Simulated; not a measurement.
# Ba2CoO6W, PBE: a self-consistent calculation at fixed positions

Program: an electronic-structure code (development build), plane waves with its own PAW datasets. The cell is strained, with displaced atoms. It was generated, and needn't be a real material.

## Input

Lengths are in Å, energies in eV and positions fractional. Keys for the starting density, mixing and convergence are left out.

```yaml
crystal:
  lattice:
    - [0.08697, 4.047518, 4.257626]
    - [4.16617, 0.012448, 4.332147]
    - [4.097619, 4.053489, 0.080999]
  atoms:
    - { symbol: Ba, position: [0.263066, 0.227264, 0.264301] }
    - { symbol: Ba, position: [0.759413, 0.746023, 0.756037] }
    - { symbol: Co, position: [0.969618, 0.019324, 0.015814] }
    - { symbol: O, position: [0.718685, 0.263026, 0.284917] }
    - { symbol: O, position: [0.257872, 0.718877, 0.280475] }
    - { symbol: O, position: [0.25166, 0.726997, 0.76718] }
    - { symbol: O, position: [0.743181, 0.23378, 0.7454] }
    - { symbol: O, position: [0.278032, 0.268885, 0.725329] }
    - { symbol: O, position: [0.74309, 0.749742, 0.239903] }
    - { symbol: W, position: [0.483772, 0.508189, 0.492464] }
kpoints:
  mp_grid: { grid: [4, 4, 4], shift: [0.5, 0.0, 0.0] }
magnetization:
  spin_polarized: false
scf:
  occupations: { method: fermi_dirac }
  lower_state_search: "off"
hamiltonian:
  pseudopotentials: { kind: paw }
  xc: pbe
basis:
  ecutwfc: 420
```

## Result

- Free energy: -30820.9241 eV per cell, -3082.0924 eV per atom (its zero depends on the PAW datasets)
- Energy extrapolated to zero smearing: -30820.8400 eV per cell
- Valence electrons: 87
- k-points at the start of the run: 32
- Spin: not polarised

Electrons near each atom are the smooth valence density's integral over a sphere (radii in Å: Ba 1.40, Co 1.39, O 0.95, W 1.40). The spheres may overlap, only waves up to 11 Å⁻¹ are summed, and the values aren't ionic charges.

| Atom | Electrons |
|---|---|
| Ba 1 | 7.38 |
| Ba 2 | 7.39 |
| Co 3 | 16.37 |
| O 4 | 5.75 |
| O 5 | 5.80 |
| O 6 | 5.64 |
| O 7 | 5.65 |
| O 8 | 5.71 |
| O 9 | 5.62 |
| W 10 | 13.51 |

Long-wave Fourier components of the smooth valence density, as its integral over the cell times exp(-iG·r), in electrons:

| h k l | d, Å | Re | Im |
|---|---|---|---|
| 1 1 1 | 4.832 | 0.97 | -1.30 |
| 0 1 0 | 4.812 | 2.72 | -1.29 |
| 0 0 1 | 4.711 | 1.87 | -1.67 |
| 1 0 0 | 4.701 | 1.36 | 1.81 |
| 1 1 0 | 4.252 | 23.2 | 5.49 |
| 0 1 1 | 4.086 | 23.0 | -0.76 |
| 1 0 1 | 4.044 | 23.2 | 4.69 |
| 1 2 1 | 3.003 | 17.3 | 1.32 |
| 2 1 1 | 2.933 | 17.0 | 3.26 |
| 0 1 -1 | 2.928 | 17.1 | 1.19 |
| 1 0 -1 | 2.893 | 16.7 | 3.85 |
| 1 1 2 | 2.881 | 16.8 | 1.42 |
| 1 -1 0 | 2.868 | 16.1 | 4.59 |
| 2 2 1 | 2.571 | 6.86 | -1.05 |

This state isn't known to be the ground state.
